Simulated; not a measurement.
# HoSi2Mn2, r2SCAN: a self-consistent calculation at fixed positions

Program: an electronic-structure code (development build), plane waves with its own PAW datasets. The cell is strained, with displaced atoms. It was generated, and needn't be a real material.

## Input

Lengths are in Å, energies in eV and positions fractional. Keys for the starting density, mixing and convergence are left out.

```yaml
crystal:
  lattice:
    - [-0.102008, 3.886193, -0.058852]
    - [3.978127, -0.102008, 0.104222]
    - [1.799096, 1.970562, -5.168433]
  atoms:
    - { symbol: Ho, position: [0.001726, 0.003697, 0.996935], spin: 4.0 }
    - { symbol: Si, position: [0.374245, 0.376281, 0.248428], spin: 0.0 }
    - { symbol: Si, position: [0.624727, 0.631829, 0.750869], spin: 0.0 }
    - { symbol: Mn, position: [0.74684, 0.250914, 0.494883], spin: 4.5 }
    - { symbol: Mn, position: [0.268601, 0.749707, 0.50852], spin: 4.5 }
kpoints:
  mp_grid: { grid: [5, 5, 4], shift: [0.5, 0.0, 0.0] }
magnetization:
  spin_polarized: true
scf:
  occupations: { method: fermi_dirac }
hamiltonian:
  pseudopotentials: { kind: paw }
  xc: r2scan
basis:
  ecutwfc: 500
```

## Result

- Free energy: -20420.8896 eV per cell, -4084.1779 eV per atom (its zero depends on the PAW datasets)
- Energy extrapolated to zero smearing: -20420.8388 eV per cell
- Valence electrons: 59
- k-points at the start of the run: 51
- Spin: collinear
- Total spin moment of the cell: about 8.3 μB

Electrons near each atom are the smooth valence density's integral over a sphere (radii in Å: Ho 1.40, Si 1.40, Mn 1.40). The spheres may overlap, only waves up to 11 Å⁻¹ are summed, and the values aren't ionic charges. The spin moments are the program's own, from other spheres that don't overlap.

| Atom | Electrons | Spin moment, μB |
|---|---|---|
| Ho 1 | 18.78 | 3.89 |
| Si 2 | 3.78 | -0.10 |
| Si 3 | 3.82 | -0.10 |
| Mn 4 | 14.83 | 2.26 |
| Mn 5 | 14.83 | 2.24 |

Long-wave Fourier components of the smooth valence density, as the integral over the cell of the density times exp(-iG·r), in electrons:

| h k l | d, Å | Re | Im |
|---|---|---|---|
| 0 0 1 | 5.184 | -8.65 | 0.62 |
| 0 1 0 | 3.773 | 12.8 | -0.29 |
| 1 0 1 | 3.669 | 15.3 | -0.04 |
| 0 1 1 | 3.645 | 11.7 | 0.01 |
| 1 0 0 | 3.602 | 11.1 | -0.09 |
| 1 -1 0 | 2.848 | -5.31 | 1.17 |
| 1 1 1 | 2.708 | -5.36 | 0.97 |
| 0 1 -1 | 2.676 | 14.3 | -0.55 |
| 1 0 2 | 2.618 | 10.1 | 0.56 |
| 0 0 2 | 2.592 | 29.3 | 0.05 |
| 1 -1 1 | 2.560 | 30.3 | -0.70 |
| 1 0 -1 | 2.546 | 13.1 | -0.36 |
| 0 1 2 | 2.542 | 14.1 | 0.12 |
| 1 -1 -1 | 2.438 | 29.2 | -0.73 |

A later search on this cell and these settings reached a state 3.7 meV per atom lower, so the state above isn't the ground state. An open f shell has many self-consistent states, and a run often ends in a higher one.
